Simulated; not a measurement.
# Cl8Pa2, PBE with spin-orbit coupling: a self-consistent calculation at fixed positions

Program: an electronic-structure code (development build), plane waves with its own PAW datasets. The cell matches entry 4031206 of the Crystallography Open Database, at 0.991 times its volume per atom.

## Input

Lengths are in Å, energies in eV and positions fractional. Keys for the starting density, mixing and convergence are left out.

```yaml
crystal:
  lattice:
    - [-4.176427, 4.176427, 3.729718]
    - [4.176427, -4.176427, 3.729718]
    - [4.176427, 4.176427, -3.729718]
  atoms:
    - { symbol: Cl, position: [0.352, 0.795, 0.557] }
    - { symbol: Cl, position: [0.795, 0.738, 0.443] }
    - { symbol: Cl, position: [0.738, 0.795, 0.943] }
    - { symbol: Cl, position: [0.795, 0.352, 0.057] }
    - { symbol: Cl, position: [0.648, 0.205, 0.443] }
    - { symbol: Cl, position: [0.205, 0.648, 0.943] }
    - { symbol: Cl, position: [0.262, 0.205, 0.057] }
    - { symbol: Cl, position: [0.205, 0.262, 0.557] }
    - { symbol: Pa, position: [0.125, 0.875, 0.25] }
    - { symbol: Pa, position: [0.875, 0.125, 0.75] }
kpoints:
  mp_grid: { grid: [3, 3, 3], shift: [0.5, 0.5, 0.5] }
magnetization:
  noncollinear: true
  spin_orbit: true
scf:
  occupations: { method: gaussian, width: 0.0104 }
hamiltonian:
  pseudopotentials: { kind: paw_fr }
  xc: pbe
basis:
  ecutwfc: 420
```

## Result

- Free energy: -36108.0395 eV per cell, -3610.8039 eV per atom (its zero depends on the PAW datasets)
- Energy extrapolated to zero smearing: -36108.0379 eV per cell
- Valence electrons: 82
- k-points at the start of the run: 6
- Spin: spinor wavefunctions, with every site's spin moment under 0.01 μB

Electrons near each atom are the smooth valence density's integral over a sphere (radii in Å: Cl 1.28, Pa 1.40). The spheres may overlap, only waves up to 11 Å⁻¹ are summed, and the values aren't ionic charges.

| Atom | Electrons |
|---|---|
| Cl 1 | 6.26 |
| Cl 2 | 6.26 |
| Cl 3 | 6.26 |
| Cl 4 | 6.26 |
| Cl 5 | 6.26 |
| Cl 6 | 6.26 |
| Cl 7 | 6.26 |
| Cl 8 | 6.26 |
| Pa 9 | 9.63 |
| Pa 10 | 9.63 |

Long-wave Fourier components of the smooth valence density, as its integral over the cell times exp(-iG·r), in electrons:

| h k l | d, Å | Re | Im |
|---|---|---|---|
| 1 0 -1 | 5.564 | 11.6 | 0.00 |
| 0 1 0 | 5.564 | 11.6 | 0.00 |
| 0 1 -1 | 5.564 | -11.6 | 0.00 |
| 1 0 0 | 5.564 | 11.6 | 0.00 |
| 1 -1 1 | 4.176 | -19.2 | 0.00 |
| 1 -1 -1 | 4.176 | 19.2 | 0.00 |
| 2 -1 0 | 3.340 | 0.90 | 0.00 |
| 2 -1 -1 | 3.340 | -0.90 | 0.00 |
| 0 1 1 | 3.340 | -0.90 | 0.00 |
| 0 1 -2 | 3.340 | 0.90 | 0.00 |
| 1 0 1 | 3.340 | 0.90 | 0.00 |
| 1 0 -2 | 3.340 | 0.90 | 0.00 |
| 1 -2 0 | 3.340 | 0.90 | 0.00 |
| 1 -2 1 | 3.340 | 0.90 | 0.00 |

A later search on this cell and these settings reached a state 31 meV per atom lower, so the state above isn't the ground state.
